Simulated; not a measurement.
# NbCd3, PBE: a self-consistent calculation at fixed positions

Program: an electronic-structure code (development build), plane waves with its own PAW datasets. The cell is a known structure type with other elements put in, at an estimated volume. It was generated, and needn't be a real material.

## Input

Lengths are in Å, energies in eV and positions fractional. Keys for the starting density, mixing and convergence are left out.

```yaml
crystal:
  lattice:
    - [4.708334, 0.0, 0.0]
    - [0.0, 4.708334, 0.0]
    - [0.0, 0.0, 4.708334]
  atoms:
    - { symbol: Nb, position: [0.0, 0.0, 0.0] }
    - { symbol: Cd, position: [0.5, 0.0, 0.0] }
    - { symbol: Cd, position: [0.0, 0.5, 0.0] }
    - { symbol: Cd, position: [0.0, 0.0, 0.5] }
kpoints:
  mp_grid: { grid: [4, 4, 4], shift: [0.5, 0.5, 0.5] }
magnetization:
  spin_polarized: false
scf:
  occupations: { method: fermi_dirac }
  lower_state_search: "off"
hamiltonian:
  pseudopotentials: { kind: paw }
  xc: pbe
basis:
  ecutwfc: 420
```

## Result

- Free energy: -29305.9747 eV per cell, -7326.4937 eV per atom (its zero depends on the PAW datasets)
- Energy extrapolated to zero smearing: -29305.8984 eV per cell
- Valence electrons: 73
- k-points at the start of the run: 4
- Spin: not polarised

Electrons near each atom are the smooth valence density's integral over a sphere (radii in Å: Nb 1.40, Cd 1.40). The spheres may overlap, only waves up to 11 Å⁻¹ are summed, and the values aren't ionic charges.

| Atom | Electrons |
|---|---|
| Nb 1 | 12.43 |
| Cd 2 | 19.16 |
| Cd 3 | 19.16 |
| Cd 4 | 19.16 |

Long-wave Fourier components of the smooth valence density, as its integral over the cell times exp(-iG·r), in electrons:

| h k l | d, Å | Re | Im |
|---|---|---|---|
| 0 0 1 | 4.708 | 26.5 | 0.00 |
| 0 1 0 | 4.708 | 26.5 | 0.00 |
| 1 0 0 | 4.708 | 26.5 | 0.00 |
| 0 1 1 | 3.329 | -6.66 | 0.00 |
| 0 1 -1 | 3.329 | -6.66 | 0.00 |
| 1 0 1 | 3.329 | -6.66 | 0.00 |
| 1 0 -1 | 3.329 | -6.66 | 0.00 |
| 1 1 0 | 3.329 | -6.66 | 0.00 |
| 1 -1 0 | 3.329 | -6.66 | 0.00 |
| 1 1 1 | 2.718 | -31.3 | 0.00 |
| 1 1 -1 | 2.718 | -31.3 | 0.00 |
| 1 -1 1 | 2.718 | -31.3 | 0.00 |
| 1 -1 -1 | 2.718 | -31.3 | 0.00 |
| 0 0 2 | 2.354 | 38.1 | 0.00 |

This state isn't known to be the ground state.
